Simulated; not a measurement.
# KCrF6Cs2, PBE +U: a self-consistent calculation at fixed positions

Program: an electronic-structure code (development build), plane waves with its own PAW datasets. The cell matches entry 1532263 of the Crystallography Open Database, at 0.984 times its volume per atom.

## Input

Lengths are in Å, energies in eV and positions fractional. Keys for the starting density, mixing and convergence are left out.

```yaml
crystal:
  lattice:
    - [0.0, 4.47710845, 4.47710845]
    - [4.47710845, 0.0, 4.47710845]
    - [4.47710845, 4.47710845, 0.0]
  atoms:
    - { symbol: K, position: [0.5, 0.5, 0.5] }
    - { symbol: Cr, position: [0.0, 0.0, 0.0] }
    - { symbol: F, position: [0.785, 0.215, 0.215] }
    - { symbol: F, position: [0.215, 0.785, 0.215] }
    - { symbol: F, position: [0.215, 0.785, 0.785] }
    - { symbol: F, position: [0.785, 0.215, 0.785] }
    - { symbol: F, position: [0.215, 0.215, 0.785] }
    - { symbol: F, position: [0.785, 0.785, 0.215] }
    - { symbol: Cs, position: [0.25, 0.25, 0.25] }
    - { symbol: Cs, position: [0.75, 0.75, 0.75] }
kpoints:
  mp_grid: { grid: [4, 4, 4], shift: [0.0, 0.0, 0.0] }
magnetization:
  spin_polarized: true
scf:
  occupations: { method: fermi_dirac }
hamiltonian:
  pseudopotentials: { kind: paw }
  xc: pbe
  hubbard:
    projectors: all-electron-ortho-atomic
    sites: [{ species: Cr, l: d, u_eff: 3.45 }]
basis:
  ecutwfc: 420
```

## Result

- Free energy: -21117.1041 eV per cell, -2111.7104 eV per atom (its zero depends on the PAW datasets)
- Energy extrapolated to zero smearing: -21117.1041 eV per cell
- Valence electrons: 83
- k-points at the start of the run: 8
- Spin: collinear
- Total spin moment of the cell: about 3.0 μB

Electrons near each atom are the smooth valence density's integral over a sphere (radii in Å: K 1.40, Cr 1.40, F 0.96, Cs 1.40). The spheres may overlap, only waves up to 11 Å⁻¹ are summed, and the values aren't ionic charges. The spin moments are the program's own, from other spheres that don't overlap.

| Atom | Electrons | Spin moment, μB |
|---|---|---|
| K 1 | 7.91 | 0.00 |
| Cr 2 | 14.16 | 2.41 |
| F 3 | 6.73 | 0.01 |
| F 4 | 6.73 | 0.01 |
| F 5 | 6.73 | 0.01 |
| F 6 | 6.73 | 0.01 |
| F 7 | 6.73 | 0.01 |
| F 8 | 6.73 | 0.01 |
| Cs 9 | 6.70 | 0.00 |
| Cs 10 | 6.70 | 0.00 |

Eigenvalues of the Hubbard occupation matrices (spin up; spin down):

- Cr 2 3d: 0.26 0.26 0.98 0.98 0.98; 0.09 0.09 0.09 0.20 0.20

Long-wave Fourier components of the smooth valence density, as its integral over the cell times exp(-iG·r), in electrons:

| h k l | d, Å | Re | Im |
|---|---|---|---|
| 0 0 1 | 5.170 | 13.2 | 0.00 |
| 0 1 0 | 5.170 | 13.2 | 0.00 |
| 1 0 0 | 5.170 | 13.2 | 0.00 |
| 1 1 1 | 5.170 | 13.2 | 0.00 |
| 0 1 1 | 4.477 | 21.2 | 0.00 |
| 1 0 1 | 4.477 | 21.2 | 0.00 |
| 1 1 0 | 4.477 | 21.2 | 0.00 |
| 0 1 -1 | 3.166 | 12.2 | 0.00 |
| 1 0 -1 | 3.166 | 12.2 | 0.00 |
| 1 1 2 | 3.166 | 12.2 | 0.00 |
| 1 2 1 | 3.166 | 12.2 | 0.00 |
| 1 -1 0 | 3.166 | 12.2 | 0.00 |
| 2 1 1 | 3.166 | 12.2 | 0.00 |
| 0 1 2 | 2.700 | 2.14 | 0.00 |

This state isn't known to be the ground state.
